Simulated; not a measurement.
# Ir8O4ICeRb2, PBE: a self-consistent calculation at fixed positions

Program: an electronic-structure code (development build), plane waves with its own PAW datasets. The cell is a stack of two films. It was generated, and needn't be a real material.

## Input

Lengths are in Å, energies in eV and positions fractional. Keys for the starting density, mixing and convergence are left out.

```yaml
crystal:
  lattice:
    - [3.495017, -0.00873, -0.014511]
    - [0.00873, -3.485896, -0.006371]
    - [-0.105899, 0.046494, 25.529312]
  atoms:
    - { symbol: Ir, position: [0.021411, 0.122714, 0.025814] }
    - { symbol: Ir, position: [0.527298, 0.618488, 0.07305] }
    - { symbol: Ir, position: [0.011381, 0.115603, 0.117981] }
    - { symbol: Ir, position: [0.505278, 0.618783, 0.165369] }
    - { symbol: Ir, position: [0.020459, 0.100289, 0.214481] }
    - { symbol: Ir, position: [0.521748, 0.621505, 0.261106] }
    - { symbol: Ir, position: [0.017062, 0.093206, 0.313802] }
    - { symbol: Ir, position: [0.521307, 0.61731, 0.35677] }
    - { symbol: O, position: [0.197729, 0.147238, 0.672477] }
    - { symbol: O, position: [0.69524, 0.640859, 0.674024] }
    - { symbol: O, position: [0.196111, 0.157585, 0.84852] }
    - { symbol: O, position: [0.704585, 0.646352, 0.851156] }
    - { symbol: I, position: [0.204615, 0.629108, 0.468864] }
    - { symbol: Ce, position: [0.212847, 0.649423, 0.763955] }
    - { symbol: Rb, position: [0.706398, 0.158351, 0.606825] }
    - { symbol: Rb, position: [0.705508, 0.156309, 0.918504] }
kpoints:
  mp_grid: { grid: [5, 5, 1], shift: [0.0, 0.5, 0.5] }
magnetization:
  spin_polarized: false
scf:
  occupations: { method: fermi_dirac }
  lower_state_search: "off"
hamiltonian:
  pseudopotentials: { kind: paw }
  xc: pbe
basis:
  ecutwfc: 420
```

## Result

- Free energy: -118360.4853 eV per cell, -7397.5303 eV per atom (its zero depends on the PAW datasets)
- Energy extrapolated to zero smearing: -118360.1229 eV per cell
- Valence electrons: 207
- k-points at the start of the run: 13
- Spin: not polarised

Electrons near each atom are the smooth valence density's integral over a sphere (radii in Å: Ir 1.40, O 0.95, I 1.40, Ce 1.40, Rb 1.40). The spheres may overlap, only waves up to 11 Å⁻¹ are summed, and the values aren't ionic charges.

| Atom | Electrons |
|---|---|
| Ir 1 | 15.94 |
| Ir 2 | 16.14 |
| Ir 3 | 16.34 |
| Ir 4 | 16.31 |
| Ir 5 | 16.17 |
| Ir 6 | 16.21 |
| Ir 7 | 15.97 |
| Ir 8 | 15.84 |
| O 9 | 5.35 |
| O 10 | 5.34 |
| O 11 | 5.35 |
| O 12 | 5.36 |
| I 13 | 14.98 |
| Ce 14 | 9.15 |
| Rb 15 | 7.63 |
| Rb 16 | 7.63 |

Long-wave Fourier components of the smooth valence density, as its integral over the cell times exp(-iG·r), in electrons:

| h k l | d, Å | Re | Im |
|---|---|---|---|
| 0 0 1 | 25.529 | 25.0 | -59.4 |
| 0 0 2 | 12.764 | -27.2 | -17.3 |
| 0 0 3 | 8.509 | 2.49 | -10.4 |
| 0 0 4 | 6.382 | -8.66 | -12.8 |
| 0 0 5 | 5.106 | -17.6 | -21.8 |
| 0 0 6 | 4.255 | 16.0 | 0.55 |
| 0 0 7 | 3.647 | -12.2 | -21.0 |
| 1 0 0 | 3.495 | 2.03 | -6.38 |
| 0 1 0 | 3.486 | -4.07 | 6.57 |
| 1 0 -1 | 3.466 | 7.78 | 6.50 |
| 1 0 1 | 3.459 | 5.01 | 12.8 |
| 0 1 -1 | 3.455 | 6.94 | -16.4 |
| 0 1 1 | 3.452 | 21.0 | -12.9 |
| 1 0 -2 | 3.378 | 1.92 | 2.11 |

This state isn't known to be the ground state.
